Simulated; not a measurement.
# Pd2Mn6N, PBE: a self-consistent calculation at fixed positions

Program: an electronic-structure code (development build), plane waves with its own PAW datasets. The cell is a crystal's, with a point defect. It was generated, and needn't be a real material.

## Input

Lengths are in Å, energies in eV and positions fractional. Keys for the starting density, mixing and convergence are left out.

```yaml
crystal:
  lattice:
    - [4.046719, -0.003173, -4.076006]
    - [0.002607, 4.066292, 0.00578]
    - [4.001348, 0.008387, 4.030635]
  atoms:
    - { symbol: Pd, position: [0.00706, 0.926495, 0.051481] }
    - { symbol: Pd, position: [0.486921, 0.037487, 0.495915] }
    - { symbol: Mn, position: [0.29072, 0.530257, 0.741044] }
    - { symbol: Mn, position: [0.789473, 0.551626, 0.24697] }
    - { symbol: Mn, position: [0.00043, 0.964194, 0.498879] }
    - { symbol: Mn, position: [0.494122, 0.95619, 0.980293] }
    - { symbol: Mn, position: [0.269176, 0.499325, 0.222964] }
    - { symbol: Mn, position: [0.762359, 0.468001, 0.724586] }
    - { symbol: "N", position: [0.499084, 0.479216, 0.998388] }
kpoints:
  mp_grid: { grid: [3, 5, 3], shift: [0.5, 0.0, 0.5] }
magnetization:
  spin_polarized: false
scf:
  occupations: { method: fermi_dirac }
  lower_state_search: "off"
hamiltonian:
  pseudopotentials: { kind: paw }
  xc: pbe
basis:
  ecutwfc: 420
```

## Result

- Free energy: -37717.0004 eV per cell, -4190.7778 eV per atom (its zero depends on the PAW datasets)
- Energy extrapolated to zero smearing: -37716.6820 eV per cell
- Valence electrons: 131
- k-points at the start of the run: 23
- Spin: not polarised

Electrons near each atom are the smooth valence density's integral over a sphere (radii in Å: Pd 1.40, Mn 1.40, N 1.02). The spheres may overlap, only waves up to 11 Å⁻¹ are summed, and the values aren't ionic charges.

| Atom | Electrons |
|---|---|
| Pd 1 | 17.35 |
| Pd 2 | 17.20 |
| Mn 3 | 14.61 |
| Mn 4 | 14.49 |
| Mn 5 | 14.22 |
| Mn 6 | 14.65 |
| Mn 7 | 14.72 |
| Mn 8 | 14.21 |
| N 9 | 5.03 |

Long-wave Fourier components of the smooth valence density, as its integral over the cell times exp(-iG·r), in electrons:

| h k l | d, Å | Re | Im |
|---|---|---|---|
| 1 0 0 | 5.744 | -5.04 | -2.49 |
| 0 0 1 | 5.679 | 3.09 | -3.82 |
| 0 1 0 | 4.066 | -1.52 | 12.2 |
| 1 0 -1 | 4.053 | -0.38 | 6.40 |
| 1 0 1 | 4.024 | -1.40 | -12.4 |
| 1 -1 0 | 3.320 | 2.46 | -9.95 |
| 1 1 0 | 3.317 | 4.22 | 7.23 |
| 0 1 1 | 3.311 | -0.09 | 5.73 |
| 0 1 -1 | 3.302 | -9.88 | 11.4 |
| 1 -1 -1 | 2.875 | 6.96 | 13.4 |
| 2 0 0 | 2.872 | 8.15 | 15.4 |
| 1 1 -1 | 2.866 | 0.11 | -5.34 |
| 1 1 1 | 2.862 | 8.30 | 6.04 |
| 1 -1 1 | 2.858 | 1.32 | -3.01 |

This state isn't known to be the ground state.
